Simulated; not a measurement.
# PtK2Cl6, revPBE0: a self-consistent calculation at fixed positions

Program: an electronic-structure code (development build), plane waves with its own PAW datasets. The cell is a known structure type with other elements put in, then strained and with its atoms displaced. It was generated, and needn't be a real material.

## Input

Lengths are in Å, energies in eV and positions fractional. Keys for the starting density, mixing and convergence are left out.

```yaml
crystal:
  lattice:
    - [-0.009695, 4.909085, 4.943582]
    - [4.89309, 0.011902, 4.921986]
    - [4.896847, 4.891245, 0.008145]
  atoms:
    - { symbol: Pt, position: [0.987403, 0.954645, 0.01753] }
    - { symbol: K, position: [0.217271, 0.265728, 0.271506] }
    - { symbol: K, position: [0.799919, 0.711397, 0.735504] }
    - { symbol: Cl, position: [0.784337, 0.218819, 0.244489] }
    - { symbol: Cl, position: [0.224178, 0.775389, 0.218266] }
    - { symbol: Cl, position: [0.249697, 0.794258, 0.746519] }
    - { symbol: Cl, position: [0.812235, 0.225117, 0.738818] }
    - { symbol: Cl, position: [0.222155, 0.229642, 0.775955] }
    - { symbol: Cl, position: [0.727737, 0.809071, 0.230631] }
kpoints:
  mp_grid: { grid: [2, 2, 2], shift: [0, 0, 0] }
magnetization:
  spin_polarized: false
scf:
  occupations: { method: gaussian, width: 0.0115 }
hamiltonian:
  pseudopotentials: { kind: paw }
  xc: revpbe0
basis:
  ecutwfc: 420
```

## Result

The hybrid ran on the mesh above. Its free energy and density were then corrected to a 3×3×3 mesh, by adding the change that a revPBE run showed between the two meshes.

- Free energy: -22115.3129 eV per cell, -2457.2570 eV per atom (its zero depends on the PAW datasets)
- Valence electrons: 78
- k-points at the start of the run: 8
- Spin: not polarised

Electrons near each atom are the smooth valence density's integral over a sphere (radii in Å: Pt 1.40, K 1.40, Cl 1.28). The spheres may overlap, only waves up to 11 Å⁻¹ are summed, and the values aren't ionic charges.

| Atom | Electrons |
|---|---|
| Pt 1 | 17.67 |
| K 2 | 7.81 |
| K 3 | 7.80 |
| Cl 4 | 6.23 |
| Cl 5 | 6.41 |
| Cl 6 | 6.39 |
| Cl 7 | 6.34 |
| Cl 8 | 6.23 |
| Cl 9 | 6.58 |

Long-wave Fourier components of the smooth valence density, as the integral over the cell of the density times exp(-iG·r), in electrons:

| h k l | d, Å | Re | Im |
|---|---|---|---|
| 1 0 0 | 5.686 | 23.6 | 0.50 |
| 1 1 1 | 5.671 | 20.2 | 3.55 |
| 0 0 1 | 5.658 | 15.9 | -1.48 |
| 0 1 0 | 5.652 | 19.5 | 3.44 |
| 1 1 0 | 4.929 | 10.7 | 1.74 |
| 0 1 1 | 4.900 | 11.9 | 1.92 |
| 1 0 1 | 4.894 | 12.1 | 0.98 |
| 2 1 1 | 3.483 | 14.7 | 0.72 |
| 1 0 -1 | 3.480 | 13.7 | -0.40 |
| 1 2 1 | 3.470 | 14.1 | 9.20 |
| 1 -1 0 | 3.465 | 14.3 | -0.15 |
| 0 1 -1 | 3.462 | 14.4 | 7.07 |
| 1 1 2 | 3.461 | 15.0 | 0.89 |
| 2 1 0 | 2.976 | 6.77 | 3.62 |

This state isn't known to be the ground state.
